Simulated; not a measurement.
# Os2Si2La, r2SCANh: a self-consistent calculation at fixed positions

Program: an electronic-structure code (development build), plane waves with its own PAW datasets. The cell is a crystal's, with a point defect. It was generated, and needn't be a real material.

## Input

Lengths are in Å, energies in eV and positions fractional. Keys for the starting density, mixing and convergence are left out.

```yaml
crystal:
  lattice:
    - [0.010421, 4.168257, -0.018463]
    - [4.13599, 0.010421, -0.009469]
    - [2.084439, 2.111241, -4.949345]
  atoms:
    - { symbol: Os, position: [0.39566, 0.367478, 0.242538], spin: 2.0 }
    - { symbol: Si, position: [0.633255, 0.620823, 0.724895] }
    - { symbol: Si, position: [0.779775, 0.333331, 0.472025] }
    - { symbol: Os, position: [0.272841, 0.797064, 0.466376], spin: -2.0 }
    - { symbol: La, position: [0.038155, 0.025627, 0.027283] }
kpoints:
  mp_grid: { grid: [5, 5, 4], shift: [0, 0, 0] }
magnetization:
  spin_polarized: true
scf:
  occupations: { method: gaussian, width: 0.0393 }
hamiltonian:
  pseudopotentials: { kind: paw }
  xc: r2scanh
basis:
  ecutwfc: 500
```

## Result

- Free energy: -30334.2802 eV per cell, -6066.8560 eV per atom (its zero depends on the PAW datasets)
- Energy extrapolated to zero smearing: -30334.2802 eV per cell
- Valence electrons: 51
- k-points at the start of the run: 51
- Spin: collinear
- Total spin moment of the cell: about 0.1 μB

Electrons near each atom are the smooth valence density's integral over a sphere (radii in Å: Os 1.40, Si 1.40, La 1.40). The spheres may overlap, only waves up to 11 Å⁻¹ are summed, and the values aren't ionic charges. The spin moments are the program's own, from other spheres that don't overlap.

| Atom | Electrons | Spin moment, μB |
|---|---|---|
| Os 1 | 15.64 | 0.03 |
| Si 2 | 3.96 | 0.00 |
| Si 3 | 3.99 | 0.00 |
| Os 4 | 15.50 | 0.04 |
| La 5 | 8.40 | 0.01 |

Long-wave Fourier components of the smooth valence density, as its integral over the cell times exp(-iG·r), in electrons:

| h k l | d, Å | Re | Im |
|---|---|---|---|
| 0 0 1 | 4.935 | -7.59 | -14.7 |
| 1 0 1 | 3.852 | -3.98 | 14.2 |
| 1 0 0 | 3.828 | -5.86 | -16.1 |
| 0 1 1 | 3.821 | -4.61 | -5.74 |
| 0 1 0 | 3.808 | -0.97 | 1.18 |
| 1 1 1 | 2.943 | 3.58 | 0.39 |
| 1 -1 0 | 2.929 | 3.81 | -3.73 |
| 1 0 2 | 2.594 | 10.7 | -3.45 |
| 0 1 2 | 2.580 | 6.60 | 11.3 |
| 1 0 -1 | 2.571 | 10.3 | 0.42 |
| 0 1 -1 | 2.569 | 5.54 | -11.1 |
| 1 1 2 | 2.538 | 9.93 | -9.18 |
| 1 -1 1 | 2.522 | 9.09 | -4.50 |
| 1 1 0 | 2.517 | 10.2 | 2.20 |

This state isn't known to be the ground state.
